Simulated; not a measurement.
# I, r2SCAN: a self-consistent calculation at fixed positions

Program: an electronic-structure code (development build), plane waves with its own PAW datasets. The cell is a known structure type with other elements put in, then strained and with its atoms displaced. It was generated, and needn't be a real material.

## Input

Lengths are in Å, energies in eV and positions fractional. Keys for the starting density, mixing and convergence are left out.

```yaml
crystal:
  lattice:
    - [-2.11728, 2.132208, 2.072894]
    - [2.122749, -2.13666, 2.082814]
    - [2.101691, 2.12107, -2.077346]
  atoms:
    - { symbol: I, position: [0.898251, 0.869118, 0.001484] }
kpoints:
  mp_grid: { grid: [6, 6, 6], shift: [0.5, 0.5, 0.0] }
magnetization:
  spin_polarized: false
scf:
  occupations: { method: fermi_dirac }
  lower_state_search: "off"
hamiltonian:
  pseudopotentials: { kind: paw }
  xc: r2scan
basis:
  ecutwfc: 500
```

## Result

- Free energy: -7527.5520 eV per cell, -7527.5520 eV per atom (its zero depends on the PAW datasets)
- Energy extrapolated to zero smearing: -7527.5220 eV per cell
- Valence electrons: 17
- k-points at the start of the run: 108
- Spin: not polarised

Electrons near each atom are the smooth valence density's integral over a sphere (radii in Å: I 1.40). The spheres may overlap, only waves up to 11 Å⁻¹ are summed, and the values aren't ionic charges.

| Atom | Electrons |
|---|---|
| I 1 | 14.88 |

Long-wave Fourier components of the smooth valence density, as its integral over the cell times exp(-iG·r), in electrons:

| h k l | d, Å | Re | Im |
|---|---|---|---|
| 1 -1 0 | 3.008 | 9.91 | -1.83 |
| 0 0 1 | 2.986 | 10.0 | -0.09 |
| 0 1 -1 | 2.975 | 6.71 | 7.37 |
| 1 0 0 | 2.969 | 7.99 | 5.94 |
| 0 1 0 | 2.966 | 6.77 | 7.29 |
| 1 0 -1 | 2.959 | 7.91 | 6.00 |
| 1 -1 1 | 2.127 | 6.85 | -1.34 |
| 1 -1 -1 | 2.112 | 6.82 | -1.20 |
| 1 1 -1 | 2.078 | 0.67 | 6.74 |
| 1 -2 1 | 1.734 | 2.80 | -4.51 |
| 2 -1 0 | 1.730 | 4.75 | 2.33 |
| 1 -2 0 | 1.728 | 2.83 | -4.46 |
| 0 1 -2 | 1.724 | 3.51 | 3.93 |
| 2 -1 -1 | 1.724 | 4.71 | 2.37 |

This state isn't known to be the ground state.
